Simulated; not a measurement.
# K2RuF4, PBE: a self-consistent calculation at fixed positions

Program: an electronic-structure code (development build), plane waves with its own PAW datasets. The cell is a known structure type with other elements put in, then strained and with its atoms displaced. It was generated, and needn't be a real material.

## Input

Lengths are in Å, energies in eV and positions fractional. Keys for the starting density, mixing and convergence are left out.

```yaml
crystal:
  lattice:
    - [-0.028818, 4.05425, -0.077768]
    - [4.057547, -0.028818, 0.007084]
    - [2.002812, 2.139532, -6.608939]
  atoms:
    - { symbol: K, position: [0.37593, 0.362325, 0.259611] }
    - { symbol: K, position: [0.704507, 0.666194, 0.71537] }
    - { symbol: Ru, position: [0.010553, 0.00104, 0.986856] }
    - { symbol: F, position: [0.526215, 0.99575, 0.020384] }
    - { symbol: F, position: [0.985137, 0.497825, 0.010944] }
    - { symbol: F, position: [0.185616, 0.100364, 0.700738] }
    - { symbol: F, position: [0.891041, 0.850935, 0.285313] }
kpoints:
  mp_grid: { grid: [5, 5, 3], shift: [0.5, 0.5, 0.0] }
magnetization:
  spin_polarized: false
scf:
  occupations: { method: fermi_dirac }
  lower_state_search: "off"
hamiltonian:
  pseudopotentials: { kind: paw }
  xc: pbe
basis:
  ecutwfc: 420
```

## Result

- Free energy: -12189.4181 eV per cell, -1741.3454 eV per atom (its zero depends on the PAW datasets)
- Energy extrapolated to zero smearing: -12189.4003 eV per cell
- Valence electrons: 62
- k-points at the start of the run: 38
- Spin: not polarised

Electrons near each atom are the smooth valence density's integral over a sphere (radii in Å: K 1.40, Ru 1.40, F 0.96). The spheres may overlap, only waves up to 11 Å⁻¹ are summed, and the values aren't ionic charges.

| Atom | Electrons |
|---|---|
| K 1 | 7.88 |
| K 2 | 7.86 |
| Ru 3 | 15.85 |
| F 4 | 6.80 |
| F 5 | 6.78 |
| F 6 | 6.77 |
| F 7 | 6.74 |

Long-wave Fourier components of the smooth valence density, as its integral over the cell times exp(-iG·r), in electrons:

| h k l | d, Å | Re | Im |
|---|---|---|---|
| 0 0 1 | 6.570 | 21.8 | -0.52 |
| 1 0 1 | 3.914 | 9.87 | 2.30 |
| 0 1 0 | 3.880 | 13.1 | 1.95 |
| 0 1 1 | 3.873 | 8.56 | 1.88 |
| 1 0 0 | 3.831 | 12.7 | 0.59 |
| 0 0 2 | 3.285 | 1.07 | -3.00 |
| 1 0 2 | 3.033 | 7.41 | 3.87 |
| 0 1 -1 | 2.981 | 8.80 | -3.04 |
| 0 1 2 | 2.972 | 6.84 | -1.06 |
| 1 0 -1 | 2.919 | 8.15 | -0.47 |
| 1 -1 0 | 2.887 | 18.3 | -5.66 |
| 1 1 1 | 2.847 | 18.4 | -1.60 |
| 1 -1 1 | 2.673 | -3.12 | 2.26 |
| 1 1 2 | 2.636 | -4.02 | 2.68 |

This state isn't known to be the ground state.
